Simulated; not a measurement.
# Rh2Cr5N, r2SCAN: a self-consistent calculation at fixed positions

Program: an electronic-structure code (development build), plane waves with its own PAW datasets. The cell is a crystal's, with a point defect. It was generated, and needn't be a real material.

## Input

Lengths are in Å, energies in eV and positions fractional. Keys for the starting density, mixing and convergence are left out.

```yaml
crystal:
  lattice:
    - [4.436196, -0.018268, 0.012852]
    - [-0.018268, 4.430565, 0.013204]
    - [0.012852, 0.013204, 4.492171]
  atoms:
    - { symbol: Rh, position: [0.035653, 0.008152, 0.992933] }
    - { symbol: Rh, position: [0.522456, 0.503234, 0.480646] }
    - { symbol: Cr, position: [0.260447, 0.001412, 0.48061] }
    - { symbol: Cr, position: [0.48938, 0.765331, 0.98617] }
    - { symbol: "N", position: [0.737275, 0.992163, 0.489179] }
    - { symbol: Cr, position: [0.508961, 0.238376, 0.990305] }
    - { symbol: Cr, position: [0.995224, 0.503599, 0.752825] }
    - { symbol: Cr, position: [0.990297, 0.466694, 0.246181] }
kpoints:
  mp_grid: { grid: [4, 4, 4], shift: [0.5, 0.5, 0.5] }
magnetization:
  spin_polarized: false
scf:
  occupations: { method: fermi_dirac, width: 0.0792 }
  lower_state_search: "off"
hamiltonian:
  pseudopotentials: { kind: paw }
  xc: r2scan
total_charge: 1
basis:
  ecutwfc: 500
```

## Result

- Free energy: -30143.3802 eV per cell, -3767.9225 eV per atom (its zero depends on the PAW datasets)
- Energy extrapolated to zero smearing: -30143.2945 eV per cell
- Valence electrons: 108
- k-points at the start of the run: 32
- Spin: not polarised

Electrons near each atom are the smooth valence density's integral over a sphere (radii in Å: Rh 1.40, Cr 1.40, N 1.02). The spheres may overlap, only waves up to 11 Å⁻¹ are summed, and the values aren't ionic charges.

| Atom | Electrons |
|---|---|
| Rh 1 | 16.92 |
| Rh 2 | 16.76 |
| Cr 3 | 13.85 |
| Cr 4 | 14.17 |
| N 5 | 4.52 |
| Cr 6 | 14.19 |
| Cr 7 | 14.01 |
| Cr 8 | 14.11 |

Long-wave Fourier components of the smooth valence density, as its integral over the cell times exp(-iG·r), in electrons:

| h k l | d, Å | Re | Im |
|---|---|---|---|
| 0 0 1 | 4.492 | 8.08 | -1.03 |
| 1 0 0 | 4.436 | -1.28 | -7.63 |
| 0 1 0 | 4.430 | -5.27 | -2.48 |
| 1 0 1 | 3.166 | 3.47 | 2.60 |
| 0 1 1 | 3.164 | 7.93 | -0.62 |
| 1 -1 0 | 3.148 | -0.79 | -8.63 |
| 1 0 -1 | 3.147 | 4.09 | 1.58 |
| 0 1 -1 | 3.145 | 12.7 | -1.30 |
| 1 1 0 | 3.122 | 0.95 | -13.7 |
| 1 -1 -1 | 2.578 | -2.86 | 5.75 |
| 1 -1 1 | 2.578 | -1.73 | 3.91 |
| 1 1 1 | 2.574 | -2.80 | 3.34 |
| 1 1 -1 | 2.554 | 2.88 | 5.17 |
| 0 0 2 | 2.246 | 25.0 | 6.81 |

This state isn't known to be the ground state.
